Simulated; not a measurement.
# Al16N15, PBE: a self-consistent calculation at fixed positions

Program: an electronic-structure code (development build), plane waves with its own PAW datasets. The cell is a crystal's, with a point defect. It was generated, and needn't be a real material.

## Input

Lengths are in Å, energies in eV and positions fractional. Keys for the starting density, mixing and convergence are left out.

```yaml
crystal:
  lattice:
    - [6.30218533, 0.0, 0.0]
    - [-3.15109266, 5.45785259, 0.0]
    - [0.0, 0.0, 10.1780293]
  atoms:
    - { symbol: Al, position: [0.166666667, 0.833333333, 0.0] }
    - { symbol: Al, position: [0.166666667, 0.833333333, 0.5] }
    - { symbol: Al, position: [0.166666667, 0.333333333, 0.0], spin: 0.25 }
    - { symbol: Al, position: [0.166666667, 0.333333333, 0.5] }
    - { symbol: Al, position: [0.666666667, 0.833333333, 0.0], spin: 0.25 }
    - { symbol: Al, position: [0.666666667, 0.833333333, 0.5] }
    - { symbol: Al, position: [0.666666667, 0.333333333, 0.0], spin: 0.25 }
    - { symbol: Al, position: [0.666666667, 0.333333333, 0.5] }
    - { symbol: Al, position: [0.333333333, 0.666666667, 0.25] }
    - { symbol: Al, position: [0.333333333, 0.666666667, 0.75] }
    - { symbol: Al, position: [0.333333333, 0.166666667, 0.25] }
    - { symbol: Al, position: [0.333333333, 0.166666667, 0.75] }
    - { symbol: Al, position: [0.833333333, 0.666666667, 0.25] }
    - { symbol: Al, position: [0.833333333, 0.666666667, 0.75] }
    - { symbol: Al, position: [0.833333333, 0.166666667, 0.25] }
    - { symbol: Al, position: [0.833333333, 0.166666667, 0.75], spin: 0.25 }
    - { symbol: "N", position: [0.166666667, 0.833333333, 0.1895] }
    - { symbol: "N", position: [0.166666667, 0.833333333, 0.6895] }
    - { symbol: "N", position: [0.166666667, 0.333333333, 0.1895] }
    - { symbol: "N", position: [0.166666667, 0.333333333, 0.6895] }
    - { symbol: "N", position: [0.666666667, 0.833333333, 0.1895] }
    - { symbol: "N", position: [0.666666667, 0.833333333, 0.6895] }
    - { symbol: "N", position: [0.666666667, 0.333333333, 0.1895] }
    - { symbol: "N", position: [0.666666667, 0.333333333, 0.6895] }
    - { symbol: "N", position: [0.333333333, 0.666666667, 0.4395] }
    - { symbol: "N", position: [0.333333333, 0.666666667, 0.9395] }
    - { symbol: "N", position: [0.333333333, 0.166666667, 0.4395] }
    - { symbol: "N", position: [0.333333333, 0.166666667, 0.9395] }
    - { symbol: "N", position: [0.833333333, 0.666666667, 0.4395] }
    - { symbol: "N", position: [0.833333333, 0.666666667, 0.9395] }
    - { symbol: "N", position: [0.833333333, 0.166666667, 0.4395] }
kpoints:
  mp_grid: { grid: [4, 4, 2], shift: [0.0, 0.0, 0.5] }
magnetization:
  spin_polarized: true
scf:
  occupations: { method: fermi_dirac }
hamiltonian:
  pseudopotentials: { kind: paw }
  xc: pbe
basis:
  ecutwfc: 420
total_charge: 2
```

## Result

- Free energy: -14414.3382 eV per cell, -464.9787 eV per atom (its zero depends on the PAW datasets)
- Energy extrapolated to zero smearing: -14414.2173 eV per cell
- Valence electrons: 121
- k-points at the start of the run: 5
- Spin: collinear, with every site's spin moment under 0.01 μB

Electrons near each atom are the smooth valence density's integral over a sphere (radii in Å: Al 1.40, N 1.02). The spheres may overlap, only waves up to 11 Å⁻¹ are summed, and the values aren't ionic charges.

| Atom | Electrons |
|---|---|
| Al 1 | 3.17 |
| Al 2 | 3.15 |
| Al 3 | 2.75 |
| Al 4 | 3.15 |
| Al 5 | 2.75 |
| Al 6 | 3.15 |
| Al 7 | 2.75 |
| Al 8 | 3.15 |
| Al 9 | 3.15 |
| Al 10 | 3.17 |
| Al 11 | 3.15 |
| Al 12 | 3.17 |
| Al 13 | 3.15 |
| Al 14 | 3.17 |
| Al 15 | 3.17 |
| Al 16 | 2.78 |
| N 17 | 5.08 |
| N 18 | 5.08 |
| N 19 | 5.07 |
| N 20 | 5.07 |
| N 21 | 5.07 |
| N 22 | 5.07 |
| N 23 | 5.07 |
| N 24 | 5.07 |
| N 25 | 5.07 |
| N 26 | 5.07 |
| N 27 | 5.07 |
| N 28 | 5.07 |
| N 29 | 5.07 |
| N 30 | 5.07 |
| N 31 | 5.08 |

Long-wave Fourier components of the smooth valence density, as its integral over the cell times exp(-iG·r), in electrons:

| h k l | d, Å | Re | Im |
|---|---|---|---|
| 0 0 1 | 10.178 | -4.64 | -1.86 |
| 0 1 0 | 5.458 | -2.29 | 4.07 |
| 1 0 0 | 5.458 | -2.29 | -4.07 |
| 1 -1 0 | 5.458 | 2.29 | -4.07 |
| 0 0 2 | 5.089 | -3.39 | -3.21 |
| 0 1 1 | 4.810 | -3.58 | 2.80 |
| 0 1 -1 | 4.810 | -0.64 | 4.50 |
| 1 0 1 | 4.810 | -0.64 | -4.50 |
| 1 0 -1 | 4.810 | -3.58 | -2.80 |
| 1 -1 1 | 4.810 | 3.58 | -2.80 |
| 1 -1 -1 | 4.810 | 0.64 | -4.50 |
| 0 1 2 | 3.722 | -3.93 | 1.11 |
| 0 1 -2 | 3.722 | 0.93 | 3.99 |
| 1 0 2 | 3.722 | 0.93 | -3.99 |

This state isn't known to be the ground state.
